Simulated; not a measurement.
# Ir4YClBi2, r2SCAN: a self-consistent calculation at fixed positions

Program: an electronic-structure code (development build), plane waves with its own PAW datasets. The cell is a known structure type with other elements put in, at an estimated volume. It was generated, and needn't be a real material.

## Input

Lengths are in Å, energies in eV and positions fractional. Keys for the starting density, mixing and convergence are left out.

```yaml
crystal:
  lattice:
    - [4.11439, 0.0, 0.0]
    - [0.0, 4.11439, 0.0]
    - [0.0, 0.0, 9.496885]
  atoms:
    - { symbol: Ir, position: [0.5, 0.0, 0.846] }
    - { symbol: Ir, position: [0.0, 0.5, 0.846] }
    - { symbol: Ir, position: [0.5, 0.0, 0.154] }
    - { symbol: Ir, position: [0.0, 0.5, 0.154] }
    - { symbol: "Y", position: [0.0, 0.0, 0.0] }
    - { symbol: Cl, position: [0.0, 0.0, 0.5] }
    - { symbol: Bi, position: [0.5, 0.5, 0.7193] }
    - { symbol: Bi, position: [0.5, 0.5, 0.2807] }
kpoints:
  mp_grid: { grid: [5, 5, 2], shift: [0.5, 0.5, 0.5] }
magnetization:
  spin_polarized: false
scf:
  occupations: { method: fermi_dirac }
  lower_state_search: "off"
hamiltonian:
  pseudopotentials: { kind: paw }
  xc: r2scan
basis:
  ecutwfc: 500
```

## Result

- Free energy: -77551.4611 eV per cell, -9693.9326 eV per atom (its zero depends on the PAW datasets)
- Energy extrapolated to zero smearing: -77551.3905 eV per cell
- Valence electrons: 116
- k-points at the start of the run: 6
- Spin: not polarised

Electrons near each atom are the smooth valence density's integral over a sphere (radii in Å: Ir 1.40, Y 1.40, Cl 1.28, Bi 1.40). The spheres may overlap, only waves up to 11 Å⁻¹ are summed, and the values aren't ionic charges.

| Atom | Electrons |
|---|---|
| Ir 1 | 16.59 |
| Ir 2 | 16.59 |
| Ir 3 | 16.59 |
| Ir 4 | 16.59 |
| Y 5 | 10.12 |
| Cl 6 | 6.15 |
| Bi 7 | 13.60 |
| Bi 8 | 13.60 |

Long-wave Fourier components of the smooth valence density, as its integral over the cell times exp(-iG·r), in electrons:

| h k l | d, Å | Re | Im |
|---|---|---|---|
| 0 0 1 | 9.497 | 34.6 | 0.00 |
| 0 0 2 | 4.748 | -26.8 | 0.00 |
| 0 1 0 | 4.114 | -8.24 | 0.00 |
| 1 0 0 | 4.114 | -8.24 | 0.00 |
| 0 1 1 | 3.775 | 5.78 | 0.00 |
| 0 1 -1 | 3.775 | 5.78 | 0.00 |
| 1 0 1 | 3.775 | 5.78 | 0.00 |
| 1 0 -1 | 3.775 | 5.78 | 0.00 |
| 0 0 3 | 3.166 | -30.1 | 0.00 |
| 0 1 2 | 3.110 | 24.5 | 0.00 |
| 0 1 -2 | 3.110 | 24.5 | 0.00 |
| 1 0 2 | 3.110 | 24.5 | 0.00 |
| 1 0 -2 | 3.110 | 24.5 | 0.00 |
| 1 1 0 | 2.909 | -15.2 | 0.00 |

This state isn't known to be the ground state.
